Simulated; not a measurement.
# O5PrBaCo2, r2SCAN: a self-consistent calculation at fixed positions

Program: an electronic-structure code (development build), plane waves with its own PAW datasets. The cell is a known structure type with other elements put in, at an estimated volume. It was generated, and needn't be a real material.

## Input

Lengths are in Å, energies in eV and positions fractional. Keys for the starting density, mixing and convergence are left out.

```yaml
crystal:
  lattice:
    - [3.940026, 0.0, 0.0]
    - [0.0, 3.909682, 0.0]
    - [0.0, 0.0, 7.49309]
  atoms:
    - { symbol: O, position: [0.0, 0.0, 0.5] }
    - { symbol: O, position: [0.5, 0.0, 0.1971] }
    - { symbol: O, position: [0.5, 0.0, 0.8029] }
    - { symbol: O, position: [0.0, 0.5, 0.1982] }
    - { symbol: O, position: [0.0, 0.5, 0.8018] }
    - { symbol: Pr, position: [0.5, 0.5, 0.0] }
    - { symbol: Ba, position: [0.5, 0.5, 0.5] }
    - { symbol: Co, position: [0.0, 0.0, 0.2456] }
    - { symbol: Co, position: [0.0, 0.0, 0.7544] }
kpoints:
  mp_grid: { grid: [5, 5, 3], shift: [0.0, 0.5, 0.0] }
magnetization:
  spin_polarized: false
scf:
  occupations: { method: fermi_dirac, width: 0.0393 }
  lower_state_search: standard
hamiltonian:
  pseudopotentials: { kind: paw }
  xc: r2scan
basis:
  ecutwfc: 500
```

## Result

- Free energy: -26024.8270 eV per cell, -2891.6474 eV per atom (its zero depends on the PAW datasets)
- Energy extrapolated to zero smearing: -26024.7967 eV per cell
- Valence electrons: 87
- k-points at the start of the run: 18
- Spin: not polarised

Electrons near each atom are the smooth valence density's integral over a sphere (radii in Å: O 0.95, Pr 1.40, Ba 1.40, Co 1.39). The spheres may overlap, only waves up to 11 Å⁻¹ are summed, and the values aren't ionic charges.

| Atom | Electrons |
|---|---|
| O 1 | 5.72 |
| O 2 | 5.70 |
| O 3 | 5.70 |
| O 4 | 5.70 |
| O 5 | 5.70 |
| Pr 6 | 10.36 |
| Ba 7 | 7.38 |
| Co 8 | 17.12 |
| Co 9 | 17.12 |

Long-wave Fourier components of the smooth valence density, as its integral over the cell times exp(-iG·r), in electrons:

| h k l | d, Å | Re | Im |
|---|---|---|---|
| 0 0 1 | 7.493 | 5.39 | 0.00 |
| 1 0 0 | 3.940 | 20.4 | 0.00 |
| 0 1 0 | 3.910 | 20.4 | 0.00 |
| 0 0 2 | 3.747 | -26.2 | 0.00 |
| 1 0 1 | 3.487 | -6.62 | 0.00 |
| 1 0 -1 | 3.487 | -6.62 | 0.00 |
| 0 1 1 | 3.466 | -6.47 | 0.00 |
| 0 1 -1 | 3.466 | -6.47 | 0.00 |
| 1 1 0 | 2.775 | 19.0 | 0.00 |
| 1 -1 0 | 2.775 | 19.0 | 0.00 |
| 1 0 2 | 2.715 | -27.0 | 0.00 |
| 1 0 -2 | 2.715 | -27.0 | 0.00 |
| 0 1 2 | 2.705 | -26.8 | 0.00 |
| 0 1 -2 | 2.705 | -26.8 | 0.00 |

This state isn't known to be the ground state.
